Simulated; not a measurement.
# Ir2SrAu2, HSE06: a self-consistent calculation at fixed positions

Program: an electronic-structure code (development build), plane waves with its own PAW datasets. The cell is a known structure type with other elements put in, at an estimated volume. It was generated, and needn't be a real material.

## Input

Lengths are in Å, energies in eV and positions fractional. Keys for the starting density, mixing and convergence are left out.

```yaml
crystal:
  lattice:
    - [0.0, 4.348379, 0.0]
    - [4.348379, 0.0, 0.0]
    - [2.17419, 2.17419, -4.981971]
  atoms:
    - { symbol: Ir, position: [0.375, 0.375, 0.25], spin: 1.0 }
    - { symbol: Ir, position: [0.625, 0.625, 0.75], spin: 1.0 }
    - { symbol: Sr, position: [0.0, 0.0, 0.0], spin: 0.0 }
    - { symbol: Au, position: [0.75, 0.25, 0.5], spin: 0.0 }
    - { symbol: Au, position: [0.25, 0.75, 0.5], spin: 0.0 }
kpoints:
  mp_grid: { grid: [3, 3, 2], shift: [0, 0, 0] }
magnetization:
  spin_polarized: true
scf:
  occupations: { method: fermi_dirac, width: 0.0605 }
hamiltonian:
  pseudopotentials: { kind: paw }
  xc: hse06
basis:
  ecutwfc: 420
```

## Result

The hybrid ran on the mesh above. Its free energy and density were then corrected to a 5×5×4 mesh, by adding the change that a PBE run showed between the two meshes.

- Free energy: -53723.4942 eV per cell, -10744.6988 eV per atom (its zero depends on the PAW datasets)
- Valence electrons: 82
- k-points at the start of the run: 8
- Spin: collinear, with every site's spin moment under 0.01 μB

Electrons near each atom are the smooth valence density's integral over a sphere (radii in Å: Ir 1.40, Sr 1.40, Au 1.40). The spheres may overlap, only waves up to 11 Å⁻¹ are summed, and the values aren't ionic charges.

| Atom | Electrons |
|---|---|
| Ir 1 | 16.28 |
| Ir 2 | 16.28 |
| Sr 3 | 8.09 |
| Au 4 | 18.31 |
| Au 5 | 18.31 |

Long-wave Fourier components of the smooth valence density, as its integral over the cell times exp(-iG·r), in electrons:

| h k l | d, Å | Re | Im |
|---|---|---|---|
| 0 0 1 | 4.982 | -24.3 | 0.00 |
| 0 1 0 | 3.985 | -11.4 | 0.00 |
| 0 1 1 | 3.985 | -11.4 | 0.00 |
| 1 0 0 | 3.985 | -11.4 | 0.00 |
| 1 0 1 | 3.985 | -11.4 | 0.00 |
| 1 1 1 | 3.075 | 1.14 | 0.00 |
| 1 -1 0 | 3.075 | 1.15 | 0.00 |
| 0 1 2 | 2.639 | 16.1 | 0.00 |
| 1 0 2 | 2.639 | 16.1 | 0.00 |
| 1 0 -1 | 2.639 | 16.1 | 0.00 |
| 0 1 -1 | 2.639 | 16.1 | 0.00 |
| 1 1 0 | 2.617 | 24.3 | 0.00 |
| 1 1 2 | 2.617 | 24.3 | 0.00 |
| 1 -1 1 | 2.617 | 24.3 | 0.00 |

This state isn't known to be the ground state.
